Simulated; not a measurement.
# ScSe, PBE: a self-consistent calculation at fixed positions

Program: an electronic-structure code (development build), plane waves with its own PAW datasets. The cell is a crystal's, with a point defect. It was generated, and needn't be a real material.

## Input

Lengths are in Å, energies in eV and positions fractional. Keys for the starting density, mixing and convergence are left out.

```yaml
crystal:
  lattice:
    - [-0.013363, 2.661079, 2.62237]
    - [2.629067, -0.010434, 2.619441]
    - [2.614152, 2.643235, 0.004481]
  atoms:
    - { symbol: Sc, position: [0.492384, 0.506053, 0.472523] }
    - { symbol: Se, position: [0.025384, 0.985527, 0.053979] }
kpoints:
  mp_grid: { grid: [6, 6, 6], shift: [0.5, 0.5, 0.5] }
magnetization:
  spin_polarized: false
scf:
  occupations: { method: fermi_dirac }
  lower_state_search: "off"
hamiltonian:
  pseudopotentials: { kind: paw }
  xc: pbe
basis:
  ecutwfc: 420
```

## Result

- Free energy: -7607.4392 eV per cell, -3803.7196 eV per atom (its zero depends on the PAW datasets)
- Energy extrapolated to zero smearing: -7607.4195 eV per cell
- Valence electrons: 27
- k-points at the start of the run: 108
- Spin: not polarised

Electrons near each atom are the smooth valence density's integral over a sphere (radii in Å: Sc 1.40, Se 1.40). The spheres may overlap, only waves up to 11 Å⁻¹ are summed, and the values aren't ionic charges.

| Atom | Electrons |
|---|---|
| Sc 1 | 9.90 |
| Se 2 | 15.50 |

Long-wave Fourier components of the smooth valence density, as the integral over the cell of the density times exp(-iG·r), in electrons:

| h k l | d, Å | Re | Im |
|---|---|---|---|
| 1 0 0 | 3.055 | 4.47 | -2.09 |
| 0 1 0 | 3.051 | 4.56 | 1.26 |
| 1 1 1 | 3.035 | 3.77 | -5.59 |
| 0 0 1 | 3.028 | 4.04 | -4.81 |
| 1 0 1 | 2.657 | 14.4 | -3.52 |
| 0 1 1 | 2.628 | 15.2 | -1.67 |
| 1 1 0 | 2.619 | 15.5 | -0.62 |
| 1 -1 0 | 1.879 | 10.7 | -1.50 |
| 2 1 1 | 1.868 | 9.70 | -3.07 |
| 0 1 -1 | 1.863 | 10.2 | 2.26 |
| 1 1 2 | 1.859 | 8.73 | -3.65 |
| 1 2 1 | 1.856 | 10.5 | -1.73 |
| 1 0 -1 | 1.855 | 10.7 | 0.84 |
| 2 0 1 | 1.605 | 2.06 | -4.40 |

This state isn't known to be the ground state.
